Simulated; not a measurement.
# Sn2Y2Ru2, PBE: a self-consistent calculation at fixed positions

Program: an electronic-structure code (development build), plane waves with its own PAW datasets. The cell is a known structure type with other elements put in, at an estimated volume. It was generated, and needn't be a real material.

## Input

Lengths are in Å, energies in eV and positions fractional. Keys for the starting density, mixing and convergence are left out.

```yaml
crystal:
  lattice:
    - [2.257772, 3.910576, 0.0]
    - [-2.257772, 3.910576, 0.0]
    - [0.0, 0.0, 7.181816]
  atoms:
    - { symbol: Sn, position: [0.6667, 0.6666, 0.47249] }
    - { symbol: Sn, position: [0.3334, 0.3333, 0.97249] }
    - { symbol: "Y", position: [0.0, 0.0, 0.2498] }
    - { symbol: "Y", position: [0.0, 0.0, 0.7498] }
    - { symbol: Ru, position: [0.6667, 0.6666, 0.07] }
    - { symbol: Ru, position: [0.3334, 0.3333, 0.57] }
kpoints:
  mp_grid: { grid: [5, 5, 3], shift: [0.0, 0.0, 0.0] }
magnetization:
  spin_polarized: false
scf:
  occupations: { method: fermi_dirac, width: 0.053 }
  lower_state_search: "off"
hamiltonian:
  pseudopotentials: { kind: paw }
  xc: pbe
basis:
  ecutwfc: 420
```

## Result

- Free energy: -31505.4865 eV per cell, -5250.9144 eV per atom (its zero depends on the PAW datasets)
- Energy extrapolated to zero smearing: -31505.4589 eV per cell
- Valence electrons: 82
- k-points at the start of the run: 24
- Spin: not polarised

Electrons near each atom are the smooth valence density's integral over a sphere (radii in Å: Sn 1.40, Y 1.40, Ru 1.40). The spheres may overlap, only waves up to 11 Å⁻¹ are summed, and the values aren't ionic charges.

| Atom | Electrons |
|---|---|
| Sn 1 | 12.52 |
| Sn 2 | 12.52 |
| Y 3 | 9.00 |
| Y 4 | 9.00 |
| Ru 5 | 15.20 |
| Ru 6 | 15.20 |

Long-wave Fourier components of the smooth valence density, as its integral over the cell times exp(-iG·r), in electrons:

| h k l | d, Å | Re | Im |
|---|---|---|---|
| 1 1 0 | 3.911 | -8.09 | 0.00 |
| 0 1 0 | 3.911 | -8.10 | -0.01 |
| 1 0 0 | 3.911 | -8.10 | 0.01 |
| 0 0 2 | 3.591 | 19.3 | -11.1 |
| 1 1 1 | 3.434 | -10.8 | -1.47 |
| 1 1 -1 | 3.434 | 10.8 | -1.47 |
| 0 1 1 | 3.434 | 10.7 | 1.47 |
| 0 1 -1 | 3.434 | -10.8 | 1.46 |
| 1 0 1 | 3.434 | 10.8 | 1.46 |
| 1 0 -1 | 3.434 | -10.7 | 1.47 |
| 1 1 2 | 2.645 | -21.2 | 4.08 |
| 1 1 -2 | 2.645 | -21.2 | -4.08 |
| 0 1 2 | 2.645 | -21.2 | 4.08 |
| 0 1 -2 | 2.645 | -21.2 | -4.09 |

This state isn't known to be the ground state.
